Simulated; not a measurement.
# Rb2TiF6, PBE +U: a self-consistent calculation at fixed positions

Program: an electronic-structure code (development build), plane waves with its own PAW datasets. The cell is a known structure type with other elements put in, at an estimated volume. It was generated, and needn't be a real material.

## Input

Lengths are in Å, energies in eV and positions fractional. Keys for the starting density, mixing and convergence are left out.

```yaml
crystal:
  lattice:
    - [0.0, 4.200055, 4.200055]
    - [4.200055, 0.0, 4.200055]
    - [4.200055, 4.200055, 0.0]
  atoms:
    - { symbol: Rb, position: [0.25, 0.25, 0.25] }
    - { symbol: Rb, position: [0.75, 0.75, 0.75] }
    - { symbol: Ti, position: [0.0, 0.0, 0.0] }
    - { symbol: F, position: [0.795, 0.205, 0.205] }
    - { symbol: F, position: [0.205, 0.795, 0.205] }
    - { symbol: F, position: [0.205, 0.795, 0.795] }
    - { symbol: F, position: [0.795, 0.205, 0.795] }
    - { symbol: F, position: [0.205, 0.205, 0.795] }
    - { symbol: F, position: [0.795, 0.795, 0.205] }
kpoints:
  mp_grid: { grid: [4, 4, 4], shift: [0.0, 0.0, 0.0] }
magnetization:
  spin_polarized: false
scf:
  occupations: { method: fermi_dirac }
  lower_state_search: "off"
hamiltonian:
  pseudopotentials: { kind: paw }
  xc: pbe
  hubbard:
    projectors: all-electron-ortho-atomic
    sites: [{ species: Ti, l: d, u_eff: 2.52 }]
basis:
  ecutwfc: 420
```

## Result

- Free energy: -13892.4999 eV per cell, -1543.6111 eV per atom (its zero depends on the PAW datasets)
- Energy extrapolated to zero smearing: -13892.4999 eV per cell
- Valence electrons: 72
- k-points at the start of the run: 8
- Spin: not polarised

Electrons near each atom are the smooth valence density's integral over a sphere (radii in Å: Rb 1.40, Ti 1.40, F 0.96). The spheres may overlap, only waves up to 11 Å⁻¹ are summed, and the values aren't ionic charges.

| Atom | Electrons |
|---|---|
| Rb 1 | 7.46 |
| Rb 2 | 7.46 |
| Ti 3 | 15.17 |
| F 4 | 6.82 |
| F 5 | 6.82 |
| F 6 | 6.82 |
| F 7 | 6.82 |
| F 8 | 6.82 |
| F 9 | 6.82 |

Eigenvalues of the Hubbard occupation matrices (for one spin):

- Ti 3 3d: 0.18 0.18 0.18 0.28 0.28

Long-wave Fourier components of the smooth valence density, as the integral over the cell of the density times exp(-iG·r), in electrons:

| h k l | d, Å | Re | Im |
|---|---|---|---|
| 0 0 1 | 4.850 | 20.1 | 0.00 |
| 0 1 0 | 4.850 | 20.1 | 0.00 |
| 1 0 0 | 4.850 | 20.1 | 0.00 |
| 1 1 1 | 4.850 | 20.1 | 0.00 |
| 0 1 1 | 4.200 | 11.7 | 0.00 |
| 1 0 1 | 4.200 | 11.7 | 0.00 |
| 1 1 0 | 4.200 | 11.7 | 0.00 |
| 0 1 -1 | 2.970 | 7.80 | 0.00 |
| 1 0 -1 | 2.970 | 7.80 | 0.00 |
| 1 1 2 | 2.970 | 7.80 | 0.00 |
| 1 -1 0 | 2.970 | 7.80 | 0.00 |
| 1 2 1 | 2.970 | 7.80 | 0.00 |
| 2 1 1 | 2.970 | 7.80 | 0.00 |
| 0 1 2 | 2.533 | 4.29 | 0.00 |

This state isn't known to be the ground state.
